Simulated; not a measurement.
# TbSOH, a composed functional: a self-consistent calculation at fixed positions

Program: an electronic-structure code (development build), plane waves with its own PAW datasets. The system is an isolated atom, molecule or cluster in a periodic box.

## Input

Lengths are in Å, energies in eV and positions fractional. Keys for the starting density, mixing and convergence are left out.

```yaml
crystal:
  lattice:
    - [13.163832, 0.0, 0.0]
    - [0.0, 12.315859, 0.0]
    - [0.0, 0.0, 13.9738]
  atoms:
    - { symbol: Tb, position: [0.417938535, 0.423611334, 0.417345303] }
    - { symbol: S, position: [0.396323613, 0.438026615, 0.626648617] }
    - { symbol: O, position: [0.568312899, 0.522426282, 0.373351383] }
    - { symbol: H, position: [0.603676387, 0.576388666, 0.424517568] }
kpoints:
  mp_grid: { grid: [1, 1, 1], shift: [0.0, 0.0, 0.0] }
magnetization:
  spin_polarized: false
scf:
  occupations: { method: fermi_dirac }
  lower_state_search: "off"
hamiltonian:
  pseudopotentials: { kind: paw }
  xc:
    exchange: { pbe: { weight: 1.0, kappa: 0.649, mu: 0.2168 } }
    correlation: pbe
basis:
  ecutwfc: 420
```

## Result

- Free energy: -11411.0941 eV per cell, -2852.7735 eV per atom (its zero depends on the PAW datasets)
- Energy extrapolated to zero smearing: -11410.5815 eV per cell
- Valence electrons: 32
- k-points at the start of the run: 1
- Spin: not polarised

Electrons near each atom are the smooth valence density's integral over a sphere (radii in Å: Tb 1.40, S 1.32, O 0.95, H 0.66). The spheres may overlap, only waves up to 11 Å⁻¹ are summed, and the values aren't ionic charges.

| Atom | Electrons |
|---|---|
| Tb 1 | 16.74 |
| S 2 | 4.96 |
| O 3 | 5.62 |
| H 4 | 0.80 |

Long-wave Fourier components of the smooth valence density, as its integral over the cell times exp(-iG·r), in electrons:

| h k l | d, Å | Re | Im |
|---|---|---|---|
| 0 0 1 | 13.974 | -25.0 | -9.18 |
| 1 0 0 | 13.164 | -26.7 | -9.22 |
| 0 1 0 | 12.316 | -28.3 | -9.13 |
| 1 0 1 | 9.582 | 21.5 | 16.0 |
| 1 0 -1 | 9.582 | 20.3 | -0.76 |
| 0 1 1 | 9.239 | 20.6 | 15.9 |
| 0 1 -1 | 9.239 | 23.5 | -0.88 |
| 1 1 0 | 8.993 | 18.0 | 15.2 |
| 1 -1 0 | 8.993 | 29.5 | 0.20 |
| 1 1 1 | 7.563 | -13.2 | -19.0 |
| 1 1 -1 | 7.563 | -14.5 | -6.22 |
| 1 -1 1 | 7.563 | -25.2 | -9.16 |
| 1 -1 -1 | 7.563 | -21.1 | 8.74 |
| 0 0 2 | 6.987 | 8.67 | 15.2 |

This state isn't known to be the ground state.
